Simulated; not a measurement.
# In2Co3S2, r2SCAN: a self-consistent calculation at fixed positions

Program: an electronic-structure code (development build), plane waves with its own PAW datasets. The cell matches entry 7221270 of the Crystallography Open Database, at 0.974 times its volume per atom.

## Input

Lengths are in Å, energies in eV and positions fractional. Keys for the starting density, mixing and convergence are left out.

```yaml
crystal:
  lattice:
    - [0.0, -3.010936, 4.324742]
    - [2.550345, -1.60045, -4.324742]
    - [2.893839, 1.60045, 4.324742]
  atoms:
    - { symbol: In, position: [0.0, 0.0, 0.0] }
    - { symbol: Co, position: [0.0, 0.5, 0.5] }
    - { symbol: Co, position: [0.5, 0.0, 0.5] }
    - { symbol: Co, position: [0.0, 0.0, 0.5] }
    - { symbol: S, position: [0.721, 0.279, 0.837] }
    - { symbol: S, position: [0.279, 0.721, 0.163] }
    - { symbol: In, position: [0.5, 0.5, 0.5] }
kpoints:
  mp_grid: { grid: [4, 4, 4], shift: [0.0, 0.0, 0.0] }
magnetization:
  spin_polarized: false
scf:
  occupations: { method: fermi_dirac }
  lower_state_search: "off"
hamiltonian:
  pseudopotentials: { kind: paw }
  xc: r2scan
total_charge: 1
basis:
  ecutwfc: 500
```

## Result

- Free energy: -28444.9424 eV per cell, -4063.5632 eV per atom (its zero depends on the PAW datasets)
- Energy extrapolated to zero smearing: -28444.8374 eV per cell
- Valence electrons: 88
- k-points at the start of the run: 13
- Spin: not polarised

Electrons near each atom are the smooth valence density's integral over a sphere (radii in Å: In 1.40, Co 1.39, S 1.32). The spheres may overlap, only waves up to 11 Å⁻¹ are summed, and the values aren't ionic charges.

| Atom | Electrons |
|---|---|
| In 1 | 11.32 |
| Co 2 | 17.10 |
| Co 3 | 17.10 |
| Co 4 | 17.10 |
| S 5 | 5.56 |
| S 6 | 5.56 |
| In 7 | 11.49 |

Long-wave Fourier components of the smooth valence density, as its integral over the cell times exp(-iG·r), in electrons:

| h k l | d, Å | Re | Im |
|---|---|---|---|
| 0 0 1 | 4.515 | -39.9 | 0.00 |
| 1 0 0 | 4.325 | 13.1 | 0.00 |
| 0 1 0 | 4.325 | 13.1 | 0.00 |
| 1 -1 1 | 4.325 | 13.1 | 0.00 |
| 1 0 1 | 3.784 | -2.61 | 0.00 |
| 1 -1 0 | 3.784 | -2.61 | 0.00 |
| 0 1 -1 | 3.784 | -2.61 | 0.00 |
| 1 0 -1 | 2.719 | 4.98 | 0.00 |
| 1 -1 2 | 2.719 | 4.98 | 0.00 |
| 0 1 1 | 2.719 | 4.98 | 0.00 |
| 1 1 0 | 2.635 | 5.56 | 0.00 |
| 2 -1 1 | 2.635 | 5.56 | 0.00 |
| 1 -2 1 | 2.635 | 5.56 | 0.00 |
| 1 0 2 | 2.329 | 8.40 | 0.00 |

This state isn't known to be the ground state.
